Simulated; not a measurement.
# Hf2Si2Se2, r2SCAN: a self-consistent calculation at fixed positions

Program: an electronic-structure code (development build), plane waves with its own PAW datasets. The cell is strained, with displaced atoms. It was generated, and needn't be a real material.

## Input

Lengths are in Å, energies in eV and positions fractional. Keys for the starting density, mixing and convergence are left out.

```yaml
crystal:
  lattice:
    - [3.696711, 0.063529, 0.004425]
    - [0.063529, 3.616601, -0.006979]
    - [0.010143, -0.015996, 8.475807]
  atoms:
    - { symbol: Hf, position: [0.973639, 0.501539, 0.251092] }
    - { symbol: Hf, position: [0.507278, 0.002412, 0.730515] }
    - { symbol: Si, position: [0.013312, 0.000719, 0.018385] }
    - { symbol: Si, position: [0.493716, 0.527074, 0.989329] }
    - { symbol: Se, position: [0.015531, 0.485546, 0.615096] }
    - { symbol: Se, position: [0.492523, 0.003617, 0.374434] }
kpoints:
  mp_grid: { grid: [5, 5, 2], shift: [0.5, 0.0, 0.0] }
magnetization:
  spin_polarized: false
scf:
  occupations: { method: cold, width: 0.0972 }
  lower_state_search: "off"
hamiltonian:
  pseudopotentials: { kind: paw }
  xc: r2scan
basis:
  ecutwfc: 500
```

## Result

- Free energy: -43706.5354 eV per cell, -7284.4226 eV per atom (its zero depends on the PAW datasets)
- Energy extrapolated to zero smearing: -43706.5362 eV per cell
- Valence electrons: 92
- k-points at the start of the run: 26
- Spin: not polarised

Electrons near each atom are the smooth valence density's integral over a sphere (radii in Å: Hf 1.40, Si 1.40, Se 1.40). The spheres may overlap, only waves up to 11 Å⁻¹ are summed, and the values aren't ionic charges.

| Atom | Electrons |
|---|---|
| Hf 1 | 23.96 |
| Hf 2 | 23.86 |
| Si 3 | 3.50 |
| Si 4 | 3.47 |
| Se 5 | 15.24 |
| Se 6 | 15.23 |

Long-wave Fourier components of the smooth valence density, as its integral over the cell times exp(-iG·r), in electrons:

| h k l | d, Å | Re | Im |
|---|---|---|---|
| 0 0 1 | 8.476 | -18.3 | -1.09 |
| 0 0 2 | 4.238 | -35.2 | -4.85 |
| 1 0 0 | 3.695 | -0.26 | 2.15 |
| 0 1 0 | 3.615 | 0.04 | -1.20 |
| 1 0 1 | 3.390 | 4.27 | -20.2 |
| 1 0 -1 | 3.384 | -0.94 | 22.1 |
| 0 1 -1 | 3.330 | -2.59 | -19.4 |
| 0 1 1 | 3.321 | -0.68 | 21.9 |
| 0 0 3 | 2.825 | 21.1 | 2.27 |
| 1 0 2 | 2.788 | 0.66 | -20.6 |
| 1 0 -2 | 2.782 | 1.43 | 13.2 |
| 0 1 -2 | 2.756 | -0.05 | -16.0 |
| 0 1 2 | 2.745 | -1.64 | 16.2 |
| 1 1 0 | 2.630 | -49.9 | -1.83 |

This state isn't known to be the ground state.
